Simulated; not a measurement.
# GeRb2F6, r2SCAN: a self-consistent calculation at fixed positions

Program: an electronic-structure code (development build), plane waves with its own PAW datasets. The cell is a known structure type with other elements put in, then strained and with its atoms displaced. It was generated, and needn't be a real material.

## Input

Lengths are in Å, energies in eV and positions fractional. Keys for the starting density, mixing and convergence are left out.

```yaml
crystal:
  lattice:
    - [0.015467, 4.376809, 4.338698]
    - [4.442592, 0.126358, 4.227807]
    - [4.571692, 4.395018, -0.002742]
  atoms:
    - { symbol: Ge, position: [0.009274, 0.980114, 0.9902] }
    - { symbol: Rb, position: [0.253896, 0.215113, 0.255632] }
    - { symbol: Rb, position: [0.739229, 0.766423, 0.732243] }
    - { symbol: F, position: [0.758317, 0.214447, 0.216365] }
    - { symbol: F, position: [0.176126, 0.819471, 0.210117] }
    - { symbol: F, position: [0.207121, 0.791189, 0.807785] }
    - { symbol: F, position: [0.830438, 0.223251, 0.765669] }
    - { symbol: F, position: [0.227965, 0.206451, 0.768719] }
    - { symbol: F, position: [0.792127, 0.776247, 0.214127] }
kpoints:
  mp_grid: { grid: [4, 4, 4], shift: [0.0, 0.0, 0.0] }
magnetization:
  spin_polarized: false
scf:
  occupations: { method: fermi_dirac }
  lower_state_search: "off"
hamiltonian:
  pseudopotentials: { kind: paw }
  xc: r2scan
basis:
  ecutwfc: 500
```

## Result

- Free energy: -15726.0789 eV per cell, -1747.3421 eV per atom (its zero depends on the PAW datasets)
- Energy extrapolated to zero smearing: -15726.0789 eV per cell
- Valence electrons: 74
- k-points at the start of the run: 36
- Spin: not polarised

Electrons near each atom are the smooth valence density's integral over a sphere (radii in Å: Ge 1.40, Rb 1.40, F 0.96). The spheres may overlap, only waves up to 11 Å⁻¹ are summed, and the values aren't ionic charges.

| Atom | Electrons |
|---|---|
| Ge 1 | 15.57 |
| Rb 2 | 7.46 |
| Rb 3 | 7.46 |
| F 4 | 6.71 |
| F 5 | 6.83 |
| F 6 | 6.85 |
| F 7 | 6.79 |
| F 8 | 6.74 |
| F 9 | 6.76 |

Long-wave Fourier components of the smooth valence density, as its integral over the cell times exp(-iG·r), in electrons:

| h k l | d, Å | Re | Im |
|---|---|---|---|
| 1 1 1 | 5.095 | 23.4 | 1.12 |
| 0 0 1 | 5.093 | 18.8 | 0.63 |
| 1 0 0 | 5.072 | 21.7 | -0.67 |
| 0 1 0 | 4.901 | 23.1 | 0.95 |
| 0 1 1 | 4.496 | 13.2 | 2.57 |
| 1 0 1 | 4.320 | 14.6 | -0.91 |
| 1 1 0 | 4.282 | 12.5 | -0.87 |
| 1 1 2 | 3.168 | 10.8 | 4.89 |
| 1 0 -1 | 3.143 | 8.58 | -2.98 |
| 2 1 1 | 3.081 | 11.5 | 4.15 |
| 1 -1 0 | 3.065 | 10.8 | -5.55 |
| 1 2 1 | 3.061 | 9.28 | 0.53 |
| 0 1 -1 | 3.003 | 8.75 | 3.45 |
| 0 1 2 | 2.728 | 2.80 | 3.72 |

This state isn't known to be the ground state.
